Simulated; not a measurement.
# Cr2F12Mg2, PBE +U: a self-consistent calculation at fixed positions

Program: an electronic-structure code (development build), plane waves with its own PAW datasets. The cell is a slab in vacuum. It was generated, and needn't be a real material.

## Input

Lengths are in Å, energies in eV and positions fractional. Keys for the starting density, mixing and convergence are left out.

```yaml
crystal:
  lattice:
    - [5.043281, 0.0, 0.0]
    - [-2.564914, 4.530406, 0.0]
    - [0.0, 0.0, 24.5770984]
  atoms:
    - { symbol: Cr, position: [0.151606, 0.860197, 0.40246011], spin: 3.0 }
    - { symbol: Cr, position: [0.489958, 0.590596, 0.57192904], spin: 3.0 }
    - { symbol: F, position: [0.906806, 0.571514, 0.44508169] }
    - { symbol: F, position: [0.25195, 0.276875, 0.61354004] }
    - { symbol: F, position: [0.34203, 0.649281, 0.373418] }
    - { symbol: F, position: [0.714382, 0.389502, 0.54618551] }
    - { symbol: F, position: [0.870253, 0.728782, 0.34585043] }
    - { symbol: F, position: [0.277476, 0.48, 0.51017096] }
    - { symbol: F, position: [0.424464, 0.187181, 0.35971344] }
    - { symbol: F, position: [0.780765, 0.90357, 0.53420492] }
    - { symbol: F, position: [0.961481, 0.10382, 0.43733217] }
    - { symbol: F, position: [0.300207, 0.75346, 0.59390167] }
    - { symbol: F, position: [0.396628, 0.999088, 0.45714492] }
    - { symbol: F, position: [0.748761, 0.686865, 0.63222243] }
    - { symbol: Mg, position: [0.8186, 0.220164, 0.49030742] }
    - { symbol: Mg, position: [0.178746, 0.917398, 0.65414957] }
kpoints:
  mp_grid: { grid: [4, 4, 1], shift: [0.5, 0.0, 0.0] }
magnetization:
  spin_polarized: true
scf:
  occupations: { method: fermi_dirac }
  lower_state_search: "off"
hamiltonian:
  pseudopotentials: { kind: paw }
  xc: pbe
  hubbard:
    projectors: all-electron-ortho-atomic
    sites: [{ species: Cr, l: d, u_eff: 1.83 }]
efield:
  axis: 3
  dipole_correction: true
basis:
  ecutwfc: 420
```

## Result

- Free energy: -20305.6681 eV per cell, -1269.1043 eV per atom (its zero depends on the PAW datasets)
- Energy extrapolated to zero smearing: -20305.5748 eV per cell
- Valence electrons: 132
- k-points at the start of the run: 8
- Spin: collinear
- Total spin moment of the cell: about 4.0 μB

Electrons near each atom are the smooth valence density's integral over a sphere (radii in Å: Cr 1.40, F 0.96, Mg 1.40). The spheres may overlap, only waves up to 11 Å⁻¹ are summed, and the values aren't ionic charges. The spin moments are the program's own, from other spheres that don't overlap.

| Atom | Electrons | Spin moment, μB |
|---|---|---|
| Cr 1 | 14.88 | 1.07 |
| Cr 2 | 15.75 | 1.85 |
| F 3 | 6.75 | 0.00 |
| F 4 | 6.79 | 0.02 |
| F 5 | 6.55 | -0.10 |
| F 6 | 6.76 | -0.01 |
| F 7 | 6.55 | -0.12 |
| F 8 | 6.75 | 0.00 |
| F 9 | 6.56 | -0.10 |
| F 10 | 6.78 | 0.02 |
| F 11 | 6.75 | -0.02 |
| F 12 | 6.86 | 0.02 |
| F 13 | 6.76 | -0.01 |
| F 14 | 6.76 | 0.01 |
| Mg 15 | 10.65 | 0.00 |
| Mg 16 | 9.20 | 0.03 |

Long-wave Fourier components of the smooth valence density, as its integral over the cell times exp(-iG·r), in electrons:

| h k l | d, Å | Re | Im |
|---|---|---|---|
| 0 0 1 | 24.577 | -109 | 0.02 |
| 0 0 2 | 12.289 | 53.3 | -0.43 |
| 0 0 3 | 8.192 | 1.10 | 1.51 |
| 0 0 4 | 6.144 | -27.7 | -2.78 |
| 0 0 5 | 4.915 | 22.8 | 3.11 |
| 0 1 0 | 4.530 | 0.31 | 19.5 |
| 0 1 1 | 4.455 | 0.43 | -18.1 |
| 0 1 -1 | 4.455 | 2.71 | -6.42 |
| 1 -1 0 | 4.425 | 6.61 | -11.5 |
| 1 0 0 | 4.389 | 0.50 | -11.5 |
| 1 -1 1 | 4.354 | -10.0 | 13.4 |
| 1 -1 -1 | 4.354 | 4.23 | -5.92 |
| 1 0 1 | 4.320 | 0.19 | -0.56 |
| 1 0 -1 | 4.320 | -0.13 | 12.9 |

This state isn't known to be the ground state.
